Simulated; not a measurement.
# Se4Ga2CdZn, PBE: a self-consistent calculation at fixed positions

Program: an electronic-structure code (development build), plane waves with its own PAW datasets. The cell is a crystal's, with a point defect. It was generated, and needn't be a real material.

## Input

Lengths are in Å, energies in eV and positions fractional. Keys for the starting density, mixing and convergence are left out.

```yaml
crystal:
  lattice:
    - [-0.009973, 5.96701, 0.009869]
    - [5.984525, -0.009973, 0.005445]
    - [2.982189, 2.969299, -5.579035]
  atoms:
    - { symbol: Se, position: [0.416846, 0.376478, 0.743884] }
    - { symbol: Se, position: [0.623741, 0.146687, 0.224396] }
    - { symbol: Se, position: [0.857881, 0.862139, 0.7391] }
    - { symbol: Se, position: [0.153065, 0.613663, 0.240248] }
    - { symbol: Ga, position: [0.74713, 0.225183, 0.518967] }
    - { symbol: Ga, position: [0.519856, 0.503309, 0.016025] }
    - { symbol: Cd, position: [0.013676, 0.017319, 0.969764] }
    - { symbol: Zn, position: [0.002939, 0.531546, 0.988166] }
kpoints:
  mp_grid: { grid: [4, 4, 3], shift: [0.0, 0.5, 0.0] }
magnetization:
  spin_polarized: false
scf:
  occupations: { method: gaussian, width: 0.0408 }
  lower_state_search: "off"
hamiltonian:
  pseudopotentials: { kind: paw }
  xc: pbe
basis:
  ecutwfc: 420
```

## Result

- Free energy: -41017.3712 eV per cell, -5127.1714 eV per atom (its zero depends on the PAW datasets)
- Energy extrapolated to zero smearing: -41017.3701 eV per cell
- Valence electrons: 122
- k-points at the start of the run: 24
- Spin: not polarised

Electrons near each atom are the smooth valence density's integral over a sphere (radii in Å: Se 1.40, Ga 1.40, Cd 1.40, Zn 1.40). The spheres may overlap, only waves up to 11 Å⁻¹ are summed, and the values aren't ionic charges.

| Atom | Electrons |
|---|---|
| Se 1 | 15.10 |
| Se 2 | 15.17 |
| Se 3 | 15.23 |
| Se 4 | 15.08 |
| Ga 5 | 12.13 |
| Ga 6 | 12.31 |
| Cd 7 | 18.81 |
| Zn 8 | 11.38 |

Long-wave Fourier components of the smooth valence density, as its integral over the cell times exp(-iG·r), in electrons:

| h k l | d, Å | Re | Im |
|---|---|---|---|
| 0 0 1 | 5.587 | 29.3 | 4.52 |
| 0 1 0 | 5.279 | -5.62 | -11.8 |
| 0 1 1 | 5.271 | -6.91 | 14.9 |
| 1 0 0 | 5.271 | 10.9 | 13.1 |
| 1 0 1 | 5.256 | 8.62 | -7.40 |
| 1 -1 0 | 4.232 | 6.42 | -2.63 |
| 1 1 1 | 4.218 | 6.60 | -2.26 |
| 1 -1 -1 | 3.375 | 16.9 | -49.3 |
| 1 1 0 | 3.372 | 28.1 | 45.4 |
| 1 -1 1 | 3.372 | 24.1 | 42.1 |
| 1 1 2 | 3.361 | 27.8 | -46.3 |
| 0 1 -1 | 3.165 | -4.15 | 4.11 |
| 1 0 -1 | 3.164 | 17.6 | -12.0 |
| 0 1 2 | 3.159 | -3.59 | -3.90 |

This state isn't known to be the ground state.
